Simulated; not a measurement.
# HgAg2I4, a composed functional: a self-consistent calculation at fixed positions

Program: an electronic-structure code (development build), plane waves with its own PAW datasets. The cell is strained, with displaced atoms. It was generated, and needn't be a real material.

## Input

Lengths are in Å, energies in eV and positions fractional. Keys for the starting density, mixing and convergence are left out.

```yaml
crystal:
  lattice:
    - [6.265152, 0.044467, -0.20734]
    - [0.044467, 6.31118, 0.041597]
    - [-0.20734, 0.041597, 6.408369]
  atoms:
    - { symbol: Hg, position: [0.99575, 0.005813, 0.002378] }
    - { symbol: Ag, position: [0.004085, 0.498467, 0.486872] }
    - { symbol: Ag, position: [0.485213, 0.993473, 0.511017] }
    - { symbol: I, position: [0.276949, 0.270048, 0.218987] }
    - { symbol: I, position: [0.273891, 0.731905, 0.773979] }
    - { symbol: I, position: [0.71581, 0.721927, 0.224855] }
    - { symbol: I, position: [0.734146, 0.284062, 0.760634] }
kpoints:
  mp_grid: { grid: [3, 3, 3], shift: [0.0, 0.0, 0.5] }
magnetization:
  spin_polarized: false
scf:
  occupations: { method: fermi_dirac }
hamiltonian:
  pseudopotentials: { kind: paw }
  xc: { exchange: { b88: 0.69, rpbe: 0.31 }, correlation: pbe }
basis:
  ecutwfc: 420
```

## Result

- Free energy: -59183.4961 eV per cell, -8454.7852 eV per atom (its zero depends on the PAW datasets)
- Energy extrapolated to zero smearing: -59183.4958 eV per cell
- Valence electrons: 126
- k-points at the start of the run: 14
- Spin: not polarised

Electrons near each atom are the smooth valence density's integral over a sphere (radii in Å: Hg 1.40, Ag 1.40, I 1.40). The spheres may overlap, only waves up to 11 Å⁻¹ are summed, and the values aren't ionic charges.

| Atom | Electrons |
|---|---|
| Hg 1 | 18.52 |
| Ag 2 | 17.99 |
| Ag 3 | 17.99 |
| I 4 | 15.11 |
| I 5 | 15.10 |
| I 6 | 15.09 |
| I 7 | 15.10 |

Long-wave Fourier components of the smooth valence density, as its integral over the cell times exp(-iG·r), in electrons:

| h k l | d, Å | Re | Im |
|---|---|---|---|
| 0 0 1 | 6.398 | -8.03 | -0.22 |
| 0 1 0 | 6.310 | 8.36 | 0.04 |
| 1 0 0 | 6.255 | 8.38 | -1.57 |
| 1 0 -1 | 4.627 | 14.8 | 1.62 |
| 0 1 1 | 4.524 | 14.6 | 1.31 |
| 1 1 0 | 4.476 | -13.7 | -5.16 |
| 0 1 -1 | 4.462 | 14.8 | -2.22 |
| 1 -1 0 | 4.410 | -14.2 | 0.03 |
| 1 0 1 | 4.333 | 14.1 | -0.20 |
| 1 1 -1 | 3.733 | 41.0 | -44.3 |
| 1 -1 -1 | 3.729 | 44.3 | 47.4 |
| 1 1 1 | 3.605 | 41.8 | 45.9 |
| 1 -1 1 | 3.540 | 44.3 | -43.1 |
| 0 0 2 | 3.199 | -1.43 | -2.81 |

This state isn't known to be the ground state.
